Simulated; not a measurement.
# Zr2S2Ge2, a composed functional: a self-consistent calculation at fixed positions

Program: an electronic-structure code (development build), plane waves with its own PAW datasets. The cell is strained, with displaced atoms. It was generated, and needn't be a real material.

## Input

Lengths are in Å, energies in eV and positions fractional. Keys for the starting density, mixing and convergence are left out.

```yaml
crystal:
  lattice:
    - [3.70421, -0.049914, 0.042043]
    - [-0.049914, 3.628217, -0.014066]
    - [0.092979, -0.031108, 7.983762]
  atoms:
    - { symbol: Zr, position: [0.962079, 0.537664, 0.29543] }
    - { symbol: Zr, position: [0.525293, 0.0543, 0.742036] }
    - { symbol: S, position: [0.022733, 0.47274, 0.615032] }
    - { symbol: S, position: [0.545898, 0.053647, 0.377037] }
    - { symbol: Ge, position: [0.996068, 0.00254, 0.017642] }
    - { symbol: Ge, position: [0.46763, 0.449667, 7.9e-05] }
kpoints:
  mp_grid: { grid: [5, 5, 3], shift: [0.0, 0.0, 0.0] }
magnetization:
  spin_polarized: false
scf:
  occupations: { method: fermi_dirac }
  lower_state_search: "off"
hamiltonian:
  pseudopotentials: { kind: paw }
  xc: { exchange: { rpbe: 0.65, b88: 0.35 }, correlation: lyp }
basis:
  ecutwfc: 420
```

## Result

- Free energy: -18805.7901 eV per cell, -3134.2984 eV per atom (its zero depends on the PAW datasets)
- Energy extrapolated to zero smearing: -18805.7615 eV per cell
- Valence electrons: 64
- k-points at the start of the run: 38
- Spin: not polarised

Electrons near each atom are the smooth valence density's integral over a sphere (radii in Å: Zr 1.40, S 1.32, Ge 1.40). The spheres may overlap, only waves up to 11 Å⁻¹ are summed, and the values aren't ionic charges.

| Atom | Electrons |
|---|---|
| Zr 1 | 10.14 |
| Zr 2 | 10.09 |
| S 3 | 5.51 |
| S 4 | 5.58 |
| Ge 5 | 13.30 |
| Ge 6 | 13.35 |

Long-wave Fourier components of the smooth valence density, as its integral over the cell times exp(-iG·r), in electrons:

| h k l | d, Å | Re | Im |
|---|---|---|---|
| 0 0 1 | 7.982 | 14.8 | -1.23 |
| 0 0 2 | 3.991 | 8.32 | 1.00 |
| 1 0 0 | 3.702 | 0.21 | 1.53 |
| 0 1 0 | 3.627 | 0.15 | -6.02 |
| 1 0 1 | 3.388 | -0.09 | -12.5 |
| 1 0 -1 | 3.330 | -2.97 | 7.05 |
| 0 1 -1 | 3.311 | -1.20 | -9.64 |
| 0 1 1 | 3.293 | 5.45 | 4.54 |
| 1 0 2 | 2.746 | -0.53 | -6.81 |
| 0 1 -2 | 2.694 | -0.12 | -1.42 |
| 1 0 -2 | 2.684 | 2.55 | -0.41 |
| 0 1 2 | 2.675 | -1.02 | -3.27 |
| 0 0 3 | 2.661 | 24.5 | -4.36 |
| 1 -1 0 | 2.627 | 4.47 | -3.34 |

This state isn't known to be the ground state.
